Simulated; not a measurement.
# Cu2F6, PBE +U: a self-consistent calculation at fixed positions

Program: an electronic-structure code (development build), plane waves with its own PAW datasets. The cell is a known structure type with other elements put in, at an estimated volume. It was generated, and needn't be a real material.

## Input

Lengths are in Å, energies in eV and positions fractional. Keys for the starting density, mixing and convergence are left out.

```yaml
crystal:
  lattice:
    - [0.0, 3.73087613, 3.73087613]
    - [3.73087613, 0.0, 3.73087613]
    - [3.73087613, 3.73087613, 0.0]
  atoms:
    - { symbol: Cu, position: [0.0, 0.0, 0.0], spin: 2.0 }
    - { symbol: Cu, position: [0.5, 0.5, 0.5], spin: 2.0 }
    - { symbol: F, position: [0.75, 0.25, 0.25] }
    - { symbol: F, position: [0.25, 0.75, 0.75] }
    - { symbol: F, position: [0.25, 0.75, 0.25] }
    - { symbol: F, position: [0.75, 0.25, 0.75] }
    - { symbol: F, position: [0.25, 0.25, 0.75] }
    - { symbol: F, position: [0.75, 0.75, 0.25] }
kpoints:
  mp_grid: { grid: [4, 4, 4], shift: [0.0, 0.0, 0.0] }
magnetization:
  spin_polarized: true
scf:
  occupations: { method: fermi_dirac, width: 0.0498 }
hamiltonian:
  pseudopotentials: { kind: paw }
  xc: pbe
  hubbard:
    projectors: all-electron-ortho-atomic
    sites: [{ species: Cu, l: d, u_eff: 3.35 }]
basis:
  ecutwfc: 420
```

## Result

- Free energy: -18092.1609 eV per cell, -2261.5201 eV per atom (its zero depends on the PAW datasets)
- Energy extrapolated to zero smearing: -18092.1608 eV per cell
- Valence electrons: 80
- k-points at the start of the run: 36 (the crystal's symmetry wasn't imposed)
- Spin: collinear
- Total spin moment of the cell: about 0.0 μB

Electrons near each atom are the smooth valence density's integral over a sphere (radii in Å: Cu 1.40, F 0.96). The spheres may overlap, only waves up to 11 Å⁻¹ are summed, and the values aren't ionic charges. The spin moments are the program's own, from other spheres that don't overlap.

| Atom | Electrons | Spin moment, μB |
|---|---|---|
| Cu 1 | 19.75 | -0.95 |
| Cu 2 | 19.75 | 0.95 |
| F 3 | 6.70 | 0.00 |
| F 4 | 6.70 | 0.00 |
| F 5 | 6.70 | 0.00 |
| F 6 | 6.70 | 0.00 |
| F 7 | 6.70 | 0.00 |
| F 8 | 6.70 | 0.00 |

Long-wave Fourier components of the smooth valence density, as its integral over the cell times exp(-iG·r), in electrons:

| h k l | d, Å | Re | Im |
|---|---|---|---|
| 1 1 0 | 3.731 | 42.6 | 0.00 |
| 0 1 1 | 3.731 | 42.6 | 0.00 |
| 1 0 1 | 3.731 | 42.6 | 0.00 |
| 1 -1 0 | 2.638 | 16.6 | 0.00 |
| 0 1 -1 | 2.638 | 16.6 | 0.00 |
| 1 0 -1 | 2.638 | 16.6 | 0.00 |
| 1 2 1 | 2.638 | 16.6 | 0.00 |
| 2 1 1 | 2.638 | 16.6 | 0.00 |
| 1 1 2 | 2.638 | 16.6 | 0.00 |
| 0 2 0 | 2.154 | -1.85 | 0.00 |
| 2 0 0 | 2.154 | -1.85 | 0.00 |
| 0 0 2 | 2.154 | -1.85 | 0.00 |
| 2 2 2 | 2.154 | -1.85 | 0.00 |
| 2 2 0 | 1.865 | 43.3 | 0.00 |

This state isn't known to be the ground state.
